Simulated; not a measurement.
# TbO2, PBEsol +U with spin-orbit coupling: a self-consistent calculation at fixed positions

Program: an electronic-structure code (development build), plane waves with its own PAW datasets. The cell is a known structure type with other elements put in, at an estimated volume. It was generated, and needn't be a real material.

## Input

Lengths are in Å, energies in eV and positions fractional. Keys for the starting density, mixing and convergence are left out.

```yaml
crystal:
  lattice:
    - [0.0, 2.58360622, 2.58360622]
    - [2.58360622, 0.0, 2.58360622]
    - [2.58360622, 2.58360622, 0.0]
  atoms:
    - { symbol: Tb, position: [0.0, 0.0, 0.0] }
    - { symbol: O, position: [0.25, 0.25, 0.25] }
    - { symbol: O, position: [0.75, 0.75, 0.75] }
kpoints:
  mp_grid: { grid: [6, 6, 6], shift: [0.0, 0.0, 0.0] }
magnetization:
  noncollinear: true
  spin_orbit: true
scf:
  occupations: { method: fermi_dirac }
hamiltonian:
  pseudopotentials: { kind: paw_fr }
  xc: pbesol
  hubbard:
    projectors: all-electron-ortho-atomic
    sites: [{ species: Tb, l: f, u_eff: 6.9 }]
basis:
  ecutwfc: 420
```

## Result

- Free energy: -10966.8476 eV per cell, -3655.6159 eV per atom (its zero depends on the PAW datasets)
- Energy extrapolated to zero smearing: -10966.7859 eV per cell
- Valence electrons: 31
- k-points at the start of the run: 112 (the crystal's symmetry wasn't imposed)
- Spin: spinor wavefunctions, with every site's spin moment under 0.01 μB

Electrons near each atom are the smooth valence density's integral over a sphere (radii in Å: Tb 1.40, O 0.95). The spheres may overlap, only waves up to 11 Å⁻¹ are summed, and the values aren't ionic charges.

| Atom | Electrons |
|---|---|
| Tb 1 | 17.18 |
| O 2 | 5.67 |
| O 3 | 5.67 |

Eigenvalues of the Hubbard occupation matrices (spin and orbital together):

- Tb 1 4f: 0.01 0.01 0.01 0.01 0.03 0.03 0.98 0.98 0.99 0.99 0.99 0.99 1.00 1.00

Long-wave Fourier components of the smooth valence density, as its integral over the cell times exp(-iG·r), in electrons:

| h k l | d, Å | Re | Im |
|---|---|---|---|
| 0 1 0 | 2.983 | 11.5 | 0.00 |
| 1 0 0 | 2.983 | 11.5 | 0.00 |
| 1 1 1 | 2.983 | 11.5 | 0.00 |
| 0 0 1 | 2.983 | 11.5 | 0.00 |
| 0 1 1 | 2.584 | 2.12 | 0.00 |
| 1 0 1 | 2.584 | 2.12 | 0.00 |
| 1 1 0 | 2.584 | 2.12 | 0.00 |
| 0 1 -1 | 1.827 | 11.9 | 0.00 |
| 1 0 -1 | 1.827 | 11.9 | 0.00 |
| 1 1 2 | 1.827 | 11.9 | 0.00 |
| 1 2 1 | 1.827 | 11.9 | 0.00 |
| 1 -1 0 | 1.827 | 11.9 | 0.00 |
| 2 1 1 | 1.827 | 11.9 | 0.00 |
| 0 2 1 | 1.558 | 4.95 | 0.00 |

A later search on this cell and these settings reached a lower state, so the state above isn't the ground state. An open f shell has many self-consistent states, and a run often ends in a higher one.
